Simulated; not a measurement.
# Al2Sb2Sr, PBE0: a self-consistent calculation at fixed positions

Program: an electronic-structure code (development build), plane waves with its own PAW datasets. The cell is a known structure type with other elements put in, at an estimated volume. It was generated, and needn't be a real material.

## Input

Lengths are in Å, energies in eV and positions fractional. Keys for the starting density, mixing and convergence are left out.

```yaml
crystal:
  lattice:
    - [4.737713, 0.0, 0.0]
    - [-2.368857, 4.102981, 0.0]
    - [0.0, 0.0, 7.892829]
  atoms:
    - { symbol: Al, position: [0.3333, 0.6667, 0.6286] }
    - { symbol: Al, position: [0.6667, 0.3333, 0.3714] }
    - { symbol: Sb, position: [0.3333, 0.6667, 0.2571] }
    - { symbol: Sb, position: [0.6667, 0.3333, 0.7429] }
    - { symbol: Sr, position: [0.0, 0.0, 0.0] }
kpoints:
  mp_grid: { grid: [3, 3, 1], shift: [0, 0, 0] }
magnetization:
  spin_polarized: false
scf:
  occupations: { method: fermi_dirac }
hamiltonian:
  pseudopotentials: { kind: paw }
  xc: pbe0
basis:
  ecutwfc: 420
```

## Result

The hybrid ran on the mesh above. Its free energy and density were then corrected to a 5×5×3 mesh, by adding the change that a PBE run showed between the two meshes.

- Free energy: -17599.9637 eV per cell, -3519.9927 eV per atom (its zero depends on the PAW datasets)
- Valence electrons: 46
- k-points at the start of the run: 4
- Spin: not polarised

Electrons near each atom are the smooth valence density's integral over a sphere (radii in Å: Al 1.40, Sb 1.40, Sr 1.40). The spheres may overlap, only waves up to 11 Å⁻¹ are summed, and the values aren't ionic charges.

| Atom | Electrons |
|---|---|
| Al 1 | 1.80 |
| Al 2 | 1.80 |
| Sb 3 | 13.16 |
| Sb 4 | 13.16 |
| Sr 5 | 7.98 |

Long-wave Fourier components of the smooth valence density, as its integral over the cell times exp(-iG·r), in electrons:

| h k l | d, Å | Re | Im |
|---|---|---|---|
| 0 0 1 | 7.893 | 4.11 | 0.00 |
| 0 1 0 | 4.103 | -6.02 | 0.00 |
| 1 0 0 | 4.103 | -6.02 | 0.00 |
| 1 -1 0 | 4.103 | -6.08 | 0.00 |
| 0 0 2 | 3.946 | -15.7 | 0.00 |
| 0 1 1 | 3.640 | 23.3 | 0.00 |
| 0 1 -1 | 3.640 | -10.0 | 0.00 |
| 1 0 1 | 3.640 | -10.0 | 0.00 |
| 1 0 -1 | 3.640 | 23.3 | 0.00 |
| 1 -1 1 | 3.640 | 23.3 | 0.00 |
| 1 -1 -1 | 3.640 | -10.0 | 0.00 |
| 0 1 2 | 2.844 | 12.0 | 0.00 |
| 0 1 -2 | 2.844 | 13.5 | 0.00 |
| 1 0 2 | 2.844 | 13.5 | 0.00 |

This state isn't known to be the ground state.
